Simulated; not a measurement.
# Se4Tl2Fe, a composed functional: a self-consistent calculation at fixed positions

Program: an electronic-structure code (development build), plane waves with its own PAW datasets. The cell is a crystal's, with a point defect. It was generated, and needn't be a real material.

## Input

Lengths are in Å, energies in eV and positions fractional. Keys for the starting density, mixing and convergence are left out.

```yaml
crystal:
  lattice:
    - [-0.32313, 5.487194, -0.101829]
    - [6.446705, -3.095951, -0.010952]
    - [3.588449, -0.081272, -6.341335]
  atoms:
    - { symbol: Se, position: [0.53327, 0.069271, 0.718081] }
    - { symbol: Se, position: [0.48243, 0.907654, 0.343817] }
    - { symbol: Tl, position: [0.150982, 0.345981, 0.375939] }
    - { symbol: Tl, position: [0.809096, 0.64146, 0.621761] }
    - { symbol: Fe, position: [0.224149, 0.002493, 0.008593] }
    - { symbol: Se, position: [0.148679, 0.344961, 0.920504] }
    - { symbol: Se, position: [0.827431, 0.692458, 0.044532] }
kpoints:
  mp_grid: { grid: [4, 4, 3], shift: [0.5, 0.0, 0.0] }
magnetization:
  spin_polarized: false
scf:
  occupations: { method: fermi_dirac, width: 0.0149 }
  lower_state_search: "off"
hamiltonian:
  pseudopotentials: { kind: paw }
  xc: { exchange: { b88: 0.63, rpw86: 0.37 }, correlation: pbe }
basis:
  ecutwfc: 420
```

## Result

- Free energy: -49451.1672 eV per cell, -7064.4525 eV per atom (its zero depends on the PAW datasets)
- Energy extrapolated to zero smearing: -49451.1623 eV per cell
- Valence electrons: 106
- k-points at the start of the run: 24
- Spin: not polarised

Electrons near each atom are the smooth valence density's integral over a sphere (radii in Å: Se 1.40, Tl 1.40, Fe 1.40). The spheres may overlap, only waves up to 11 Å⁻¹ are summed, and the values aren't ionic charges.

| Atom | Electrons |
|---|---|
| Se 1 | 14.73 |
| Se 2 | 14.69 |
| Tl 3 | 11.09 |
| Tl 4 | 11.11 |
| Fe 5 | 15.59 |
| Se 6 | 14.75 |
| Se 7 | 14.96 |

Long-wave Fourier components of the smooth valence density, as its integral over the cell times exp(-iG·r), in electrons:

| h k l | d, Å | Re | Im |
|---|---|---|---|
| 0 0 1 | 6.302 | 14.6 | 4.20 |
| 0 1 1 | 5.781 | 12.3 | -1.57 |
| 0 1 0 | 5.411 | 13.4 | 2.58 |
| 1 -1 0 | 5.123 | -1.18 | -7.19 |
| 1 0 0 | 4.656 | -0.89 | -9.95 |
| 1 -1 -1 | 4.435 | 7.76 | -12.6 |
| 1 0 1 | 4.290 | 10.8 | -13.1 |
| 1 -1 1 | 3.634 | 25.8 | -15.9 |
| 0 1 2 | 3.627 | 10.2 | 7.20 |
| 1 -2 -1 | 3.498 | -15.2 | -15.6 |
| 1 0 -1 | 3.366 | 22.9 | -9.60 |
| 0 1 -1 | 3.357 | -7.52 | 0.16 |
| 1 -2 0 | 3.188 | -47.9 | -16.2 |
| 0 0 2 | 3.151 | 12.9 | 8.20 |

This state isn't known to be the ground state.
